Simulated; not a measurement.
# O6SrBaYRu, a composed functional: a self-consistent calculation at fixed positions

Program: an electronic-structure code (development build), plane waves with its own PAW datasets. The cell is a crystal's, with a point defect. It was generated, and needn't be a real material.

## Input

Lengths are in Å, energies in eV and positions fractional. Keys for the starting density, mixing and convergence are left out.

```yaml
crystal:
  lattice:
    - [-0.063663, 4.141263, 4.188217]
    - [4.078658, -0.046346, 4.170901]
    - [4.016053, 4.061341, 0.016259]
  atoms:
    - { symbol: O, position: [0.742295, 0.251152, 0.276443] }
    - { symbol: O, position: [0.263092, 0.738115, 0.256987] }
    - { symbol: O, position: [0.270542, 0.729423, 0.729034] }
    - { symbol: O, position: [0.745569, 0.264571, 0.728222] }
    - { symbol: O, position: [0.265405, 0.275874, 0.723768] }
    - { symbol: O, position: [0.734748, 0.729767, 0.259211] }
    - { symbol: Sr, position: [0.265521, 0.234308, 0.253243] }
    - { symbol: Ba, position: [0.758447, 0.739002, 0.753276] }
    - { symbol: "Y", position: [0.993528, 0.998907, 0.009261] }
    - { symbol: Ru, position: [0.508979, 0.493923, 0.493543] }
kpoints:
  mp_grid: { grid: [4, 4, 4], shift: [0.5, 0.0, 0.0] }
magnetization:
  spin_polarized: false
scf:
  occupations: { method: fermi_dirac }
  lower_state_search: "off"
hamiltonian:
  pseudopotentials: { kind: paw }
  xc: { exchange: pbe, correlation: pbe }
basis:
  ecutwfc: 420
```

## Result

- Free energy: -22634.7137 eV per cell, -2263.4714 eV per atom (its zero depends on the PAW datasets)
- Energy extrapolated to zero smearing: -22634.6018 eV per cell
- Valence electrons: 83
- k-points at the start of the run: 32
- Spin: not polarised

Electrons near each atom are the smooth valence density's integral over a sphere (radii in Å: O 0.95, Sr 1.40, Ba 1.40, Y 1.40, Ru 1.40). The spheres may overlap, only waves up to 11 Å⁻¹ are summed, and the values aren't ionic charges.

| Atom | Electrons |
|---|---|
| O 1 | 5.75 |
| O 2 | 5.69 |
| O 3 | 5.69 |
| O 4 | 5.70 |
| O 5 | 5.68 |
| O 6 | 5.71 |
| Sr 7 | 7.97 |
| Ba 8 | 7.40 |
| Y 9 | 9.35 |
| Ru 10 | 16.15 |

Long-wave Fourier components of the smooth valence density, as its integral over the cell times exp(-iG·r), in electrons:

| h k l | d, Å | Re | Im |
|---|---|---|---|
| 1 0 0 | 4.825 | -7.73 | 0.42 |
| 0 1 0 | 4.798 | -7.73 | -1.05 |
| 1 1 1 | 4.725 | -8.12 | 0.25 |
| 0 0 1 | 4.701 | -8.56 | -1.70 |
| 1 1 0 | 4.171 | 18.0 | 0.06 |
| 1 0 1 | 4.123 | 17.7 | 0.59 |
| 0 1 1 | 4.078 | 17.9 | 0.13 |
| 1 -1 0 | 2.945 | 13.4 | -0.77 |
| 2 1 1 | 2.944 | 13.6 | -1.36 |
| 0 1 -1 | 2.921 | 13.5 | 2.94 |
| 1 0 -1 | 2.916 | 13.5 | -0.81 |
| 1 2 1 | 2.916 | 13.6 | 0.41 |
| 1 1 2 | 2.856 | 13.1 | 0.36 |
| 2 1 0 | 2.520 | -1.82 | 2.27 |

This state isn't known to be the ground state.
